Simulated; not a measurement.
# Fe2W2O8, PBE +U: a self-consistent calculation at fixed positions

Program: an electronic-structure code (development build), plane waves with its own PAW datasets. The cell matches entry 9008124 of the Crystallography Open Database, at 0.978 times its volume per atom.

## Input

Lengths are in Å, energies in eV and positions fractional. Keys for the starting density, mixing and convergence are left out.

```yaml
crystal:
  lattice:
    - [4.69522045, 0.0, 0.0]
    - [0.0, 5.66106601, 0.0]
    - [0.0, 0.0, 4.91558809]
  atoms:
    - { symbol: Fe, position: [0.5, 0.6744, 0.25], spin: 4.0 }
    - { symbol: Fe, position: [0.5, 0.3256, 0.75], spin: -4.0 }
    - { symbol: W, position: [0.0, 0.1799, 0.25], spin: 1.0 }
    - { symbol: W, position: [0.0, 0.8201, 0.75], spin: -1.0 }
    - { symbol: O, position: [0.2159, 0.105, 0.566], spin: 0.0 }
    - { symbol: O, position: [0.7841, 0.105, 0.934], spin: 0.0 }
    - { symbol: O, position: [0.7841, 0.895, 0.434], spin: 0.0 }
    - { symbol: O, position: [0.2159, 0.895, 0.066], spin: 0.0 }
    - { symbol: O, position: [0.2538, 0.3744, 0.1096], spin: 0.0 }
    - { symbol: O, position: [0.7462, 0.3744, 0.3904], spin: 0.0 }
    - { symbol: O, position: [0.7462, 0.6256, 0.8904], spin: 0.0 }
    - { symbol: O, position: [0.2538, 0.6256, 0.6096], spin: 0.0 }
kpoints:
  mp_grid: { grid: [4, 3, 4], shift: [0.5, 0.5, 0.5] }
magnetization:
  spin_polarized: true
scf:
  occupations: { method: fermi_dirac }
hamiltonian:
  pseudopotentials: { kind: paw }
  xc: pbe
  hubbard:
    projectors: all-electron-ortho-atomic
    sites:
      - { species: Fe, l: d, u: 7.16, j: 0.45 }
      - { species: W, l: d, u: 3.93, j: 0.69 }
basis:
  ecutwfc: 420
```

## Result

- Free energy: -34261.1226 eV per cell, -2855.0936 eV per atom (its zero depends on the PAW datasets)
- Energy extrapolated to zero smearing: -34261.1226 eV per cell
- Valence electrons: 108
- k-points at the start of the run: 16
- Spin: collinear
- Total spin moment of the cell: about 0.0 μB

Electrons near each atom are the smooth valence density's integral over a sphere (radii in Å: Fe 1.40, W 1.40, O 0.95). The spheres may overlap, only waves up to 11 Å⁻¹ are summed, and the values aren't ionic charges. The spin moments are the program's own, from other spheres that don't overlap.

| Atom | Electrons | Spin moment, μB |
|---|---|---|
| Fe 1 | 15.40 | 3.42 |
| Fe 2 | 15.40 | -3.42 |
| W 3 | 13.84 | -0.01 |
| W 4 | 13.84 | 0.01 |
| O 5 | 5.84 | -0.01 |
| O 6 | 5.84 | -0.01 |
| O 7 | 5.84 | 0.01 |
| O 8 | 5.84 | 0.01 |
| O 9 | 5.85 | 0.00 |
| O 10 | 5.85 | 0.00 |
| O 11 | 5.85 | 0.00 |
| O 12 | 5.85 | 0.00 |

Long-wave Fourier components of the smooth valence density, as the integral over the cell of the density times exp(-iG·r), in electrons:

| h k l | d, Å | Re | Im |
|---|---|---|---|
| 0 1 0 | 5.661 | -1.50 | 0.00 |
| 1 0 0 | 4.695 | -2.69 | 0.00 |
| 0 1 1 | 3.712 | 2.40 | 0.00 |
| 0 1 -1 | 3.712 | -2.40 | 0.00 |
| 1 1 0 | 3.614 | 22.0 | 0.00 |
| 1 -1 0 | 3.614 | 22.0 | 0.00 |
| 1 1 1 | 2.912 | -31.1 | 0.00 |
| 1 1 -1 | 2.912 | 31.0 | 0.00 |
| 1 -1 1 | 2.912 | 31.1 | 0.00 |
| 1 -1 -1 | 2.912 | -31.0 | 0.00 |
| 0 2 0 | 2.830 | -17.0 | 0.00 |
| 0 0 2 | 2.458 | -17.7 | 0.00 |
| 0 2 1 | 2.453 | -8.91 | 0.00 |
| 0 2 -1 | 2.453 | 8.91 | 0.00 |

This state isn't known to be the ground state.
